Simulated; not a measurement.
# CdN2Br2, PBE: a self-consistent calculation at fixed positions

Program: an electronic-structure code (development build), plane waves with its own PAW datasets. The cell is a slab in vacuum. It was generated, and needn't be a real material.

## Input

Lengths are in Å, energies in eV and positions fractional. Keys for the starting density, mixing and convergence are left out.

```yaml
crystal:
  lattice:
    - [6.193562, 0.0, 0.0]
    - [-0.01327, -4.223027, 0.0]
    - [0.0, 0.0, 17.797139]
  atoms:
    - { symbol: Cd, position: [0.018519, 0.002328, 0.188893] }
    - { symbol: "N", position: [0.253944, 0.003894, 0.086691] }
    - { symbol: "N", position: [0.726243, 0.022795, 0.252121] }
    - { symbol: Br, position: [0.21444, 0.506515, 0.258162] }
    - { symbol: Br, position: [0.777192, 0.475967, 0.093496] }
kpoints:
  mp_grid: { grid: [3, 4, 1], shift: [0.0, 0.5, 0.0] }
magnetization:
  spin_polarized: false
scf:
  occupations: { method: fermi_dirac }
  lower_state_search: "off"
hamiltonian:
  pseudopotentials: { kind: paw }
  xc: pbe
basis:
  ecutwfc: 420
```

## Result

- Free energy: -14577.1393 eV per cell, -2915.4279 eV per atom (its zero depends on the PAW datasets)
- Energy extrapolated to zero smearing: -14576.8574 eV per cell
- Valence electrons: 44
- k-points at the start of the run: 6
- Spin: not polarised

Electrons near each atom are the smooth valence density's integral over a sphere (radii in Å: Cd 1.40, N 1.02, Br 1.40). The spheres may overlap, only waves up to 11 Å⁻¹ are summed, and the values aren't ionic charges.

| Atom | Electrons |
|---|---|
| Cd 1 | 18.69 |
| N 2 | 4.10 |
| N 3 | 4.17 |
| Br 4 | 5.94 |
| Br 5 | 5.81 |

Long-wave Fourier components of the smooth valence density, as its integral over the cell times exp(-iG·r), in electrons:

| h k l | d, Å | Re | Im |
|---|---|---|---|
| 0 0 1 | 17.797 | 16.9 | -36.3 |
| 0 0 2 | 8.899 | -19.9 | -22.3 |
| 1 0 0 | 6.194 | 19.1 | -2.04 |
| 0 0 3 | 5.932 | -16.4 | 7.25 |
| 1 0 1 | 5.849 | 5.02 | -17.0 |
| 1 0 -1 | 5.849 | 9.28 | 17.3 |
| 1 0 2 | 5.083 | -12.4 | -10.2 |
| 1 0 -2 | 5.083 | -12.2 | 14.4 |
| 0 0 4 | 4.449 | 3.61 | 8.53 |
| 1 0 3 | 4.284 | -13.1 | 6.81 |
| 1 0 -3 | 4.284 | -16.0 | -5.61 |
| 0 1 0 | 4.223 | 15.0 | -1.40 |
| 0 1 1 | 4.109 | 4.86 | -14.5 |
| 0 1 -1 | 4.109 | 6.90 | 13.1 |

This state isn't known to be the ground state.
